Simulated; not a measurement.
# NiTe2, a composed functional: a self-consistent calculation at fixed positions

Program: an electronic-structure code (development build), plane waves with its own PAW datasets. The cell matches entry 9009113 of the Crystallography Open Database, at 1.044 times its volume per atom.

## Input

Lengths are in Å, energies in eV and positions fractional. Keys for the starting density, mixing and convergence are left out.

```yaml
crystal:
  lattice:
    - [1.95866, 3.392495, 0.0]
    - [-1.95866, 3.392495, 0.0]
    - [0.0, 0.0, 5.374268]
  atoms:
    - { symbol: Ni, position: [0.0, 0.0, 0.0] }
    - { symbol: Te, position: [0.33333, 0.33334, 0.25] }
    - { symbol: Te, position: [0.66667, 0.66666, 0.75] }
kpoints:
  mp_grid: { grid: [4, 4, 2], shift: [0, 0, 0] }
magnetization:
  spin_polarized: false
scf:
  occupations: { method: methfessel_paxton, width: 0.0217 }
hamiltonian:
  pseudopotentials: { kind: paw }
  xc:
    exchange: pbe
    correlation: pbe
    exx: { coeff: 0.227, omega: 0.153 }
basis:
  ecutwfc: 420
```

## Result

The hybrid ran on the mesh above. Its free energy and density were then corrected to a 5×5×4 mesh, by adding the change that a PBE run showed between the two meshes.

- Free energy: -19806.3802 eV per cell, -6602.1267 eV per atom (its zero depends on the PAW datasets)
- Valence electrons: 50
- k-points at the start of the run: 8
- Spin: not polarised

Electrons near each atom are the smooth valence density's integral over a sphere (radii in Å: Ni 1.38, Te 1.40). The spheres may overlap, only waves up to 11 Å⁻¹ are summed, and the values aren't ionic charges.

| Atom | Electrons |
|---|---|
| Ni 1 | 17.72 |
| Te 2 | 14.06 |
| Te 3 | 14.06 |

Long-wave Fourier components of the smooth valence density, as its integral over the cell times exp(-iG·r), in electrons:

| h k l | d, Å | Re | Im |
|---|---|---|---|
| 0 0 1 | 5.374 | 16.3 | 0.00 |
| 0 1 0 | 3.393 | 4.10 | 0.00 |
| 1 1 0 | 3.393 | 4.10 | 0.00 |
| 1 0 0 | 3.393 | 4.10 | 0.00 |
| 0 1 1 | 2.869 | -2.22 | 0.00 |
| 0 1 -1 | 2.869 | 28.9 | 0.00 |
| 1 1 1 | 2.869 | 28.9 | 0.00 |
| 1 1 -1 | 2.869 | -2.22 | 0.00 |
| 1 0 1 | 2.869 | -2.22 | 0.00 |
| 1 0 -1 | 2.869 | 28.9 | 0.00 |
| 0 0 2 | 2.687 | -4.01 | 0.00 |
| 0 1 2 | 2.106 | 17.3 | 0.00 |
| 0 1 -2 | 2.106 | 17.3 | 0.00 |
| 1 1 2 | 2.106 | 17.3 | 0.00 |

This state isn't known to be the ground state.
